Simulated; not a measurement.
# Sb2O4Li2B2N2, r2SCAN: a self-consistent calculation at fixed positions

Program: an electronic-structure code (development build), plane waves with its own PAW datasets. The cell is a stack of two films. It was generated, and needn't be a real material.

## Input

Lengths are in Å, energies in eV and positions fractional. Keys for the starting density, mixing and convergence are left out.

```yaml
crystal:
  lattice:
    - [2.864203, -7.1e-05, -2.4e-05]
    - [-0.792459, 6.11285, 0.000286]
    - [-6.4e-05, 0.000353, 7.711661]
  atoms:
    - { symbol: Sb, position: [0.235611, 0.518484, 0.038527] }
    - { symbol: Sb, position: [0.677894, 0.429191, 0.395831] }
    - { symbol: O, position: [0.625691, 0.268654, 0.135632] }
    - { symbol: O, position: [0.073578, 0.195195, 0.491081] }
    - { symbol: O, position: [0.32021, 0.668425, 0.309958] }
    - { symbol: O, position: [0.79186, 0.599523, 0.670218] }
    - { symbol: Li, position: [0.95968, 0.966956, 0.223069] }
    - { symbol: Li, position: [0.428257, 0.88927, 0.577654] }
    - { symbol: B, position: [0.098385, 0.734399, 0.813289] }
    - { symbol: B, position: [0.5933, 0.226221, 0.905066] }
    - { symbol: "N", position: [0.100024, 0.225486, 0.814683] }
    - { symbol: "N", position: [0.592258, 0.7261, 0.904112] }
kpoints:
  mp_grid: { grid: [6, 3, 3], shift: [0.0, 0.5, 0.0] }
magnetization:
  spin_polarized: false
scf:
  occupations: { method: fermi_dirac }
  lower_state_search: "off"
hamiltonian:
  pseudopotentials: { kind: paw }
  xc: r2scan
basis:
  ecutwfc: 500
```

## Result

- Free energy: -16756.9426 eV per cell, -1396.4119 eV per atom (its zero depends on the PAW datasets)
- Energy extrapolated to zero smearing: -16756.8871 eV per cell
- Valence electrons: 76
- k-points at the start of the run: 28
- Spin: not polarised

Electrons near each atom are the smooth valence density's integral over a sphere (radii in Å: Sb 1.40, O 0.95, Li 1.40, B 1.15, N 1.02). The spheres may overlap, only waves up to 11 Å⁻¹ are summed, and the values aren't ionic charges.

| Atom | Electrons |
|---|---|
| Sb 1 | 13.81 |
| Sb 2 | 13.33 |
| O 3 | 5.75 |
| O 4 | 5.64 |
| O 5 | 5.74 |
| O 6 | 5.67 |
| Li 7 | 2.47 |
| Li 8 | 2.61 |
| B 9 | 3.54 |
| B 10 | 3.20 |
| N 11 | 4.89 |
| N 12 | 5.26 |

Long-wave Fourier components of the smooth valence density, as its integral over the cell times exp(-iG·r), in electrons:

| h k l | d, Å | Re | Im |
|---|---|---|---|
| 0 0 1 | 7.712 | 2.46 | -6.82 |
| 0 1 0 | 6.113 | -25.8 | -4.64 |
| 0 1 1 | 4.791 | -8.20 | 10.4 |
| 0 1 -1 | 4.790 | 1.47 | -3.59 |
| 0 0 2 | 3.856 | 7.28 | 6.95 |
| 0 1 2 | 3.261 | -5.89 | -8.88 |
| 0 1 -2 | 3.261 | -6.78 | -2.50 |
| 0 2 0 | 3.056 | -1.65 | -5.45 |
| 0 2 1 | 2.841 | 5.41 | -9.38 |
| 0 2 -1 | 2.841 | -6.37 | 2.96 |
| 1 0 0 | 2.840 | -2.65 | 0.01 |
| 1 -1 0 | 2.713 | 0.87 | 2.63 |
| 1 0 -1 | 2.665 | -1.24 | -13.6 |
| 1 0 1 | 2.665 | -2.53 | -3.25 |

This state isn't known to be the ground state.
